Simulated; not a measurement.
# IrLa2In8, a composed functional: a self-consistent calculation at fixed positions

Program: an electronic-structure code (development build), plane waves with its own PAW datasets. The cell is a slab in vacuum. It was generated, and needn't be a real material.

## Input

Lengths are in Å, energies in eV and positions fractional. Keys for the starting density, mixing and convergence are left out.

```yaml
crystal:
  lattice:
    - [12.373918, 0.0, 0.0]
    - [-0.12212, 4.636751, 0.0]
    - [0.0, 0.0, 19.54982259]
  atoms:
    - { symbol: Ir, position: [0.49497, 0.996473, 0.4389541] }
    - { symbol: La, position: [0.804026, 0.97266, 0.43501424] }
    - { symbol: La, position: [0.191083, 0.021446, 0.43478656] }
    - { symbol: In, position: [0.003122, 0.524913, 0.44091483] }
    - { symbol: In, position: [0.983346, 0.997957, 0.56521345] }
    - { symbol: In, position: [0.622419, 0.010157, 0.55513568] }
    - { symbol: In, position: [0.610844, 0.484312, 0.4358777] }
    - { symbol: In, position: [0.388967, 0.003149, 0.55853697] }
    - { symbol: In, position: [0.378037, 0.493702, 0.44439494] }
    - { symbol: In, position: [0.799146, 0.513781, 0.56271327] }
    - { symbol: In, position: [0.194294, 0.516295, 0.56422739] }
kpoints:
  mp_grid: { grid: [2, 4, 1], shift: [0.0, 0.0, 0.0] }
magnetization:
  spin_polarized: false
scf:
  occupations: { method: fermi_dirac }
  lower_state_search: "off"
hamiltonian:
  pseudopotentials: { kind: paw }
  xc: { exchange: { rpbe: 0.65, pbe: 0.35 }, correlation: lyp }
efield:
  axis: 3
  dipole_correction: true
basis:
  ecutwfc: 420
```

## Result

- Free energy: -69230.2063 eV per cell, -6293.6551 eV per atom (its zero depends on the PAW datasets)
- Energy extrapolated to zero smearing: -69230.0485 eV per cell
- Valence electrons: 143
- k-points at the start of the run: 6
- Spin: not polarised

Electrons near each atom are the smooth valence density's integral over a sphere (radii in Å: Ir 1.40, La 1.40, In 1.40). The spheres may overlap, only waves up to 11 Å⁻¹ are summed, and the values aren't ionic charges.

| Atom | Electrons |
|---|---|
| Ir 1 | 15.96 |
| La 2 | 8.21 |
| La 3 | 8.20 |
| In 4 | 11.50 |
| In 5 | 11.36 |
| In 6 | 11.47 |
| In 7 | 11.59 |
| In 8 | 11.47 |
| In 9 | 11.60 |
| In 10 | 11.40 |
| In 11 | 11.36 |

Long-wave Fourier components of the smooth valence density, as its integral over the cell times exp(-iG·r), in electrons:

| h k l | d, Å | Re | Im |
|---|---|---|---|
| 0 0 1 | 19.550 | -130 | -4.78 |
| 1 0 0 | 12.370 | -13.6 | 0.83 |
| 1 0 1 | 10.453 | 12.2 | 6.56 |
| 1 0 -1 | 10.453 | 13.4 | -7.94 |
| 0 0 2 | 9.775 | 95.7 | 8.04 |
| 1 0 2 | 7.669 | -9.45 | -12.5 |
| 1 0 -2 | 7.669 | -12.0 | 13.2 |
| 0 0 3 | 6.517 | -49.7 | -9.05 |
| 2 0 0 | 6.185 | 11.8 | 1.72 |
| 2 0 1 | 5.897 | -12.1 | -9.14 |
| 2 0 -1 | 5.897 | -9.78 | 5.71 |
| 1 0 3 | 5.766 | 5.54 | 15.7 |
| 1 0 -3 | 5.766 | 9.44 | -15.4 |
| 2 0 2 | 5.226 | 10.5 | 15.2 |

This state isn't known to be the ground state.
